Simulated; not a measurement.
# LaSn3, PBE: a self-consistent calculation at fixed positions

Program: an electronic-structure code (development build), plane waves with its own PAW datasets. The cell is strained, with displaced atoms. It was generated, and needn't be a real material.

## Input

Lengths are in Å, energies in eV and positions fractional. Keys for the starting density, mixing and convergence are left out.

```yaml
crystal:
  lattice:
    - [4.666609, -0.083581, 0.059507]
    - [-0.083581, 4.676908, -0.068401]
    - [0.059507, -0.068401, 4.924067]
  atoms:
    - { symbol: La, position: [0.009418, 0.994798, 0.005723] }
    - { symbol: Sn, position: [0.985092, 0.503713, 0.500209] }
    - { symbol: Sn, position: [0.499593, 0.009237, 0.511786] }
    - { symbol: Sn, position: [0.491684, 0.498915, 0.000677] }
kpoints:
  mp_grid: { grid: [4, 4, 4], shift: [0.5, 0.0, 0.0] }
magnetization:
  spin_polarized: false
scf:
  occupations: { method: cold, width: 0.0109 }
  lower_state_search: "off"
hamiltonian:
  pseudopotentials: { kind: paw }
  xc: pbe
basis:
  ecutwfc: 420
```

## Result

- Free energy: -24324.8476 eV per cell, -6081.2119 eV per atom (its zero depends on the PAW datasets)
- Energy extrapolated to zero smearing: -24324.8475 eV per cell
- Valence electrons: 53
- k-points at the start of the run: 32
- Spin: not polarised

Electrons near each atom are the smooth valence density's integral over a sphere (radii in Å: La 1.40, Sn 1.40). The spheres may overlap, only waves up to 11 Å⁻¹ are summed, and the values aren't ionic charges.

| Atom | Electrons |
|---|---|
| La 1 | 8.28 |
| Sn 2 | 12.23 |
| Sn 3 | 12.22 |
| Sn 4 | 12.24 |

Long-wave Fourier components of the smooth valence density, as the integral over the cell of the density times exp(-iG·r), in electrons:

| h k l | d, Å | Re | Im |
|---|---|---|---|
| 0 0 1 | 4.921 | -3.82 | 0.53 |
| 0 1 0 | 4.673 | -3.95 | -0.22 |
| 1 0 0 | 4.663 | -3.97 | 0.00 |
| 0 1 -1 | 3.437 | -4.17 | -0.11 |
| 1 0 1 | 3.426 | -4.19 | -2.38 |
| 1 -1 0 | 3.361 | -4.18 | -1.62 |
| 1 0 -1 | 3.345 | -4.20 | -0.78 |
| 0 1 1 | 3.343 | -4.16 | 0.92 |
| 1 1 0 | 3.244 | -4.25 | 0.26 |
| 1 -1 1 | 2.825 | 26.6 | 0.65 |
| 1 -1 -1 | 2.728 | 25.5 | 2.07 |
| 1 1 -1 | 2.712 | 25.4 | 1.17 |
| 1 1 1 | 2.705 | 25.3 | -0.24 |
| 0 0 2 | 2.461 | 22.6 | -1.25 |

This state isn't known to be the ground state.
